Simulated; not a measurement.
# Ag2Ca2, r2SCAN: a self-consistent calculation at fixed positions

Program: an electronic-structure code (development build), plane waves with its own PAW datasets. The cell matches entry 2310023 of the Crystallography Open Database, at 0.994 times its volume per atom.

## Input

Lengths are in Å, energies in eV and positions fractional. Keys for the starting density, mixing and convergence are left out.

```yaml
crystal:
  lattice:
    - [4.071877, 0.0, 0.0]
    - [2.035939, -5.728573, 0.0]
    - [0.0, 0.0, -4.640743]
  atoms:
    - { symbol: Ag, position: [0.425, 0.15, 0.0] }
    - { symbol: Ag, position: [0.575, 0.85, 0.5] }
    - { symbol: Ca, position: [0.165, 0.67, 0.0] }
    - { symbol: Ca, position: [0.835, 0.33, 0.5] }
kpoints:
  mp_grid: { grid: [5, 3, 4], shift: [0.5, 0.0, 0.0] }
magnetization:
  spin_polarized: false
scf:
  occupations: { method: fermi_dirac }
  lower_state_search: "off"
hamiltonian:
  pseudopotentials: { kind: paw }
  xc: r2scan
basis:
  ecutwfc: 500
```

## Result

- Free energy: -18852.1516 eV per cell, -4713.0379 eV per atom (its zero depends on the PAW datasets)
- Energy extrapolated to zero smearing: -18852.1100 eV per cell
- Valence electrons: 58
- k-points at the start of the run: 24
- Spin: not polarised

Electrons near each atom are the smooth valence density's integral over a sphere (radii in Å: Ag 1.40, Ca 1.40). The spheres may overlap, only waves up to 11 Å⁻¹ are summed, and the values aren't ionic charges.

| Atom | Electrons |
|---|---|
| Ag 1 | 18.08 |
| Ag 2 | 18.08 |
| Ca 3 | 8.37 |
| Ca 4 | 8.37 |

Long-wave Fourier components of the smooth valence density, as its integral over the cell times exp(-iG·r), in electrons:

| h k l | d, Å | Re | Im |
|---|---|---|---|
| 0 1 0 | 5.729 | 12.0 | 0.00 |
| 1 0 0 | 3.837 | -19.4 | 0.00 |
| 1 1 0 | 3.837 | -19.4 | 0.00 |
| 0 1 1 | 3.606 | 0.00 | -11.9 |
| 0 1 -1 | 3.606 | 0.00 | -11.9 |
| 1 0 1 | 2.957 | 0.00 | -20.8 |
| 1 0 -1 | 2.957 | 0.00 | -20.8 |
| 1 1 1 | 2.957 | 0.00 | 20.8 |
| 1 1 -1 | 2.957 | 0.00 | 20.8 |
| 0 2 0 | 2.864 | -13.5 | 0.00 |
| 1 2 0 | 2.786 | -14.1 | 0.00 |
| 1 -1 0 | 2.786 | -14.1 | 0.00 |
| 0 2 1 | 2.437 | 0.00 | -27.7 |
| 0 2 -1 | 2.437 | 0.00 | -27.7 |

This state isn't known to be the ground state.
